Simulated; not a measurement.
# SnAs2S6Rb2, a composed functional: a self-consistent calculation at fixed positions

Program: an electronic-structure code (development build), plane waves with its own PAW datasets. The cell is a known structure type with other elements put in, then strained and with its atoms displaced. It was generated, and needn't be a real material.

## Input

Lengths are in Å, energies in eV and positions fractional. Keys for the starting density, mixing and convergence are left out.

```yaml
crystal:
  lattice:
    - [3.377112, 6.06127, 0.005867]
    - [-3.381841, 6.064, -0.030691]
    - [0.039209, -0.015371, 7.308544]
  atoms:
    - { symbol: Sn, position: [0.985193, 0.989174, 0.977103] }
    - { symbol: As, position: [0.330464, 0.337617, 0.056328] }
    - { symbol: As, position: [0.69543, 0.675111, 0.933725] }
    - { symbol: S, position: [0.086575, 0.226961, 0.214378] }
    - { symbol: S, position: [0.651354, 0.108965, 0.228617] }
    - { symbol: S, position: [0.235504, 0.67551, 0.250257] }
    - { symbol: S, position: [0.878359, 0.758655, 0.762235] }
    - { symbol: S, position: [0.387816, 0.836126, 0.750888] }
    - { symbol: S, position: [0.785498, 0.301884, 0.82226] }
    - { symbol: Rb, position: [0.275644, 0.362716, 0.607645] }
    - { symbol: Rb, position: [0.710424, 0.605101, 0.440649] }
kpoints:
  mp_grid: { grid: [3, 3, 3], shift: [0.5, 0.5, 0.5] }
magnetization:
  spin_polarized: false
scf:
  occupations: { method: gaussian, width: 0.1788 }
  lower_state_search: "off"
hamiltonian:
  pseudopotentials: { kind: paw }
  xc: { exchange: r2scan, correlation: pbesol }
basis:
  ecutwfc: 500
```

## Result

- Free energy: -27814.3490 eV per cell, -2528.5772 eV per atom (its zero depends on the PAW datasets)
- Energy extrapolated to zero smearing: -27814.3490 eV per cell
- Valence electrons: 98
- k-points at the start of the run: 14
- Spin: not polarised

Electrons near each atom are the smooth valence density's integral over a sphere (radii in Å: Sn 1.40, As 1.40, S 1.32, Rb 1.40). The spheres may overlap, only waves up to 11 Å⁻¹ are summed, and the values aren't ionic charges.

| Atom | Electrons |
|---|---|
| Sn 1 | 12.18 |
| As 2 | 13.81 |
| As 3 | 14.21 |
| S 4 | 5.25 |
| S 5 | 5.27 |
| S 6 | 5.16 |
| S 7 | 5.58 |
| S 8 | 5.33 |
| S 9 | 5.51 |
| Rb 10 | 7.50 |
| Rb 11 | 7.52 |

Long-wave Fourier components of the smooth valence density, as the integral over the cell of the density times exp(-iG·r), in electrons:

| h k l | d, Å | Re | Im |
|---|---|---|---|
| 0 0 1 | 7.308 | 29.3 | 4.02 |
| 1 1 0 | 6.063 | -7.02 | 1.87 |
| 0 1 0 | 5.905 | -7.81 | 1.10 |
| 1 0 0 | 5.902 | 0.58 | 3.36 |
| 1 1 -1 | 4.676 | -4.11 | 6.52 |
| 1 1 1 | 4.657 | 11.2 | 1.63 |
| 0 1 -1 | 4.619 | 18.0 | -1.74 |
| 1 0 1 | 4.608 | -4.92 | 3.59 |
| 1 0 -1 | 4.575 | 13.7 | 1.71 |
| 0 1 1 | 4.568 | -4.01 | -1.71 |
| 0 0 2 | 3.654 | 10.6 | 2.91 |
| 1 2 0 | 3.470 | 33.2 | 0.35 |
| 2 1 0 | 3.468 | 31.4 | -1.66 |
| 1 -1 0 | 3.379 | 29.9 | 1.94 |

This state isn't known to be the ground state.
